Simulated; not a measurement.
# InO3H3, BLYP: a self-consistent calculation at fixed positions

Program: an electronic-structure code (development build), plane waves with its own PAW datasets. The system is an isolated atom, molecule or cluster in a periodic box.

## Input

Lengths are in Å, energies in eV and positions fractional. Keys for the starting density, mixing and convergence are left out.

```yaml
crystal:
  lattice:
    - [13.771175, 0.0, 0.0]
    - [0.0, 14.499273, 0.0]
    - [0.0, 0.0, 14.776119]
  atoms:
    - { symbol: In, position: [0.586103097, 0.489439745, 0.480817533] }
    - { symbol: O, position: [0.578475234, 0.547669522, 0.611436046] }
    - { symbol: H, position: [0.51691003, 0.582125969, 0.61425279] }
    - { symbol: O, position: [0.569692088, 0.573234245, 0.38574721] }
    - { symbol: H, position: [0.503729978, 0.606887402, 0.388241432] }
    - { symbol: O, position: [0.47465941, 0.393112598, 0.479695356] }
    - { symbol: H, position: [0.413896903, 0.424997699, 0.480558093] }
kpoints:
  mp_grid: { grid: [1, 1, 1], shift: [0.0, 0.0, 0.0] }
magnetization:
  spin_polarized: false
scf:
  occupations: { method: fermi_dirac }
  lower_state_search: "off"
hamiltonian:
  pseudopotentials: { kind: paw }
  xc: blyp
basis:
  ecutwfc: 420
```

## Result

- Free energy: -7366.5321 eV per cell, -1052.3617 eV per atom (its zero depends on the PAW datasets)
- Energy extrapolated to zero smearing: -7366.5303 eV per cell
- Valence electrons: 34
- k-points at the start of the run: 1
- Spin: not polarised

Electrons near each atom are the smooth valence density's integral over a sphere (radii in Å: In 1.40, O 0.95, H 0.66). The spheres may overlap, only waves up to 11 Å⁻¹ are summed, and the values aren't ionic charges.

| Atom | Electrons |
|---|---|
| In 1 | 11.72 |
| O 2 | 5.73 |
| H 3 | 1.01 |
| O 4 | 5.80 |
| H 5 | 0.89 |
| O 6 | 5.78 |
| H 7 | 1.08 |

Long-wave Fourier components of the smooth valence density, as its integral over the cell times exp(-iG·r), in electrons:

| h k l | d, Å | Re | Im |
|---|---|---|---|
| 0 0 1 | 14.776 | -29.7 | -2.37 |
| 0 1 0 | 14.499 | -30.6 | 0.47 |
| 1 0 0 | 13.771 | -30.1 | 10.5 |
| 0 1 1 | 10.349 | 26.8 | 2.66 |
| 0 1 -1 | 10.349 | 26.7 | -1.02 |
| 1 0 1 | 10.074 | 26.6 | -6.61 |
| 1 0 -1 | 10.074 | 26.0 | -11.0 |
| 1 1 0 | 9.985 | 24.3 | -10.2 |
| 1 -1 0 | 9.985 | 29.6 | -9.93 |
| 1 1 1 | 8.273 | -21.8 | 6.09 |
| 1 1 -1 | 8.273 | -21.2 | 9.02 |
| 1 -1 1 | 8.273 | -25.8 | 7.58 |
| 1 -1 -1 | 8.273 | -25.5 | 11.5 |
| 0 0 2 | 7.388 | 19.3 | 4.30 |

This state isn't known to be the ground state.
